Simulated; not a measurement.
# ZnCa2N2, a composed functional: a self-consistent calculation at fixed positions

Program: an electronic-structure code (development build), plane waves with its own PAW datasets. The cell matches entry 1005002 of the Crystallography Open Database, at 1.034 times its volume per atom.

## Input

Lengths are in Å, energies in eV and positions fractional. Keys for the starting density, mixing and convergence are left out.

```yaml
crystal:
  lattice:
    - [-1.81174644, 1.81174644, 6.39978511]
    - [1.81174644, -1.81174644, 6.39978511]
    - [1.81174644, 1.81174644, -6.39978511]
  atoms:
    - { symbol: Zn, position: [0.0, 0.0, 0.0] }
    - { symbol: Ca, position: [0.336, 0.336, 0.0] }
    - { symbol: Ca, position: [0.664, 0.664, 0.0] }
    - { symbol: "N", position: [0.1455, 0.1455, 0.0] }
    - { symbol: "N", position: [0.8545, 0.8545, 0.0] }
kpoints:
  mp_grid: { grid: [5, 5, 7], shift: [0.5, 0.5, 0.0] }
magnetization:
  spin_polarized: false
scf:
  occupations: { method: cold, width: 0.1238 }
  lower_state_search: "off"
hamiltonian:
  pseudopotentials: { kind: paw }
  xc:
    exchange: { pbe: { weight: 1.0, kappa: 0.564, mu: 0.2791 } }
    correlation: pbe
basis:
  ecutwfc: 420
```

## Result

- Free energy: -7767.7198 eV per cell, -1553.5440 eV per atom (its zero depends on the PAW datasets)
- Energy extrapolated to zero smearing: -7767.7198 eV per cell
- Valence electrons: 42
- k-points at the start of the run: 54
- Spin: not polarised

Electrons near each atom are the smooth valence density's integral over a sphere (radii in Å: Zn 1.40, Ca 1.40, N 1.02). The spheres may overlap, only waves up to 11 Å⁻¹ are summed, and the values aren't ionic charges.

| Atom | Electrons |
|---|---|
| Zn 1 | 11.85 |
| Ca 2 | 8.55 |
| Ca 3 | 8.55 |
| N 4 | 4.78 |
| N 5 | 4.78 |

Long-wave Fourier components of the smooth valence density, as the integral over the cell of the density times exp(-iG·r), in electrons:

| h k l | d, Å | Re | Im |
|---|---|---|---|
| 1 1 -1 | 6.400 | 0.39 | 0.00 |
| 0 1 0 | 3.486 | 7.40 | 0.00 |
| 0 1 -1 | 3.486 | 7.40 | 0.00 |
| 1 0 0 | 3.486 | 7.40 | 0.00 |
| 1 0 -1 | 3.486 | 7.40 | 0.00 |
| 2 2 -2 | 3.200 | -4.66 | 0.00 |
| 1 2 -2 | 2.762 | 12.6 | 0.00 |
| 1 2 -1 | 2.762 | 12.6 | 0.00 |
| 2 1 -2 | 2.762 | 12.6 | 0.00 |
| 2 1 -1 | 2.762 | 12.6 | 0.00 |
| 0 0 1 | 2.562 | 23.3 | 0.00 |
| 1 -1 0 | 2.562 | 23.3 | 0.00 |
| 0 2 -1 | 2.379 | 1.56 | 0.00 |
| 1 1 0 | 2.379 | 1.56 | 0.00 |

This state isn't known to be the ground state.
